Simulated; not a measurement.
# Zr4As4, a composed functional: a self-consistent calculation at fixed positions

Program: an electronic-structure code (development build), plane waves with its own PAW datasets. The cell is strained, with displaced atoms. It was generated, and needn't be a real material.

## Input

Lengths are in Å, energies in eV and positions fractional. Keys for the starting density, mixing and convergence are left out.

```yaml
crystal:
  lattice:
    - [1.911916, 3.343087, 0.010267]
    - [-1.92921, 3.353072, 0.057064]
    - [-0.158287, 0.13149, 13.276118]
  atoms:
    - { symbol: Zr, position: [0.338611, 0.327603, 0.118374] }
    - { symbol: Zr, position: [0.646704, 0.681194, 0.623491] }
    - { symbol: Zr, position: [0.351538, 0.370972, 0.383978] }
    - { symbol: Zr, position: [0.689813, 0.65214, 0.889563] }
    - { symbol: As, position: [0.004072, 0.014793, 0.999688] }
    - { symbol: As, position: [0.004403, 0.98932, 0.509628] }
    - { symbol: As, position: [0.677737, 0.698053, 0.245422] }
    - { symbol: As, position: [0.340289, 0.335094, 0.746553] }
kpoints:
  mp_grid: { grid: [3, 3, 1], shift: [0, 0, 0] }
magnetization:
  spin_polarized: false
scf:
  occupations: { method: fermi_dirac }
hamiltonian:
  pseudopotentials: { kind: paw }
  xc:
    exchange: hjs_pbesol
    correlation: pbesol
    exx: { coeff: 0.317, omega: 0.152 }
basis:
  ecutwfc: 420
```

## Result

The hybrid ran on the mesh above. Its free energy and density were then corrected to a 5×5×2 mesh, by adding the change that a PBEsol run showed between the two meshes.

- Free energy: -35933.8880 eV per cell, -4491.7360 eV per atom (its zero depends on the PAW datasets)
- Valence electrons: 108
- k-points at the start of the run: 5
- Spin: not polarised

Electrons near each atom are the smooth valence density's integral over a sphere (radii in Å: Zr 1.40, As 1.40). The spheres may overlap, only waves up to 11 Å⁻¹ are summed, and the values aren't ionic charges.

| Atom | Electrons |
|---|---|
| Zr 1 | 9.94 |
| Zr 2 | 9.98 |
| Zr 3 | 9.82 |
| Zr 4 | 9.93 |
| As 5 | 14.50 |
| As 6 | 14.44 |
| As 7 | 14.27 |
| As 8 | 14.26 |

Long-wave Fourier components of the smooth valence density, as its integral over the cell times exp(-iG·r), in electrons:

| h k l | d, Å | Re | Im |
|---|---|---|---|
| 0 0 1 | 13.271 | 0.65 | 0.88 |
| 0 0 2 | 6.636 | 3.88 | -3.19 |
| 0 0 3 | 4.424 | 1.29 | 2.24 |
| 1 1 0 | 3.348 | -2.08 | 2.01 |
| 0 1 0 | 3.338 | -1.51 | 1.44 |
| 1 0 0 | 3.324 | -2.61 | 0.52 |
| 0 0 4 | 3.318 | 17.4 | 2.17 |
| 1 1 1 | 3.261 | -3.96 | -0.82 |
| 0 1 1 | 3.261 | 5.05 | -2.71 |
| 1 0 -1 | 3.233 | -2.83 | 1.03 |
| 1 1 -1 | 3.231 | -0.51 | -4.77 |
| 1 0 1 | 3.216 | 5.47 | 1.44 |
| 0 1 -1 | 3.214 | -4.78 | -1.42 |
| 0 1 2 | 3.020 | 27.1 | -3.99 |

This state isn't known to be the ground state.
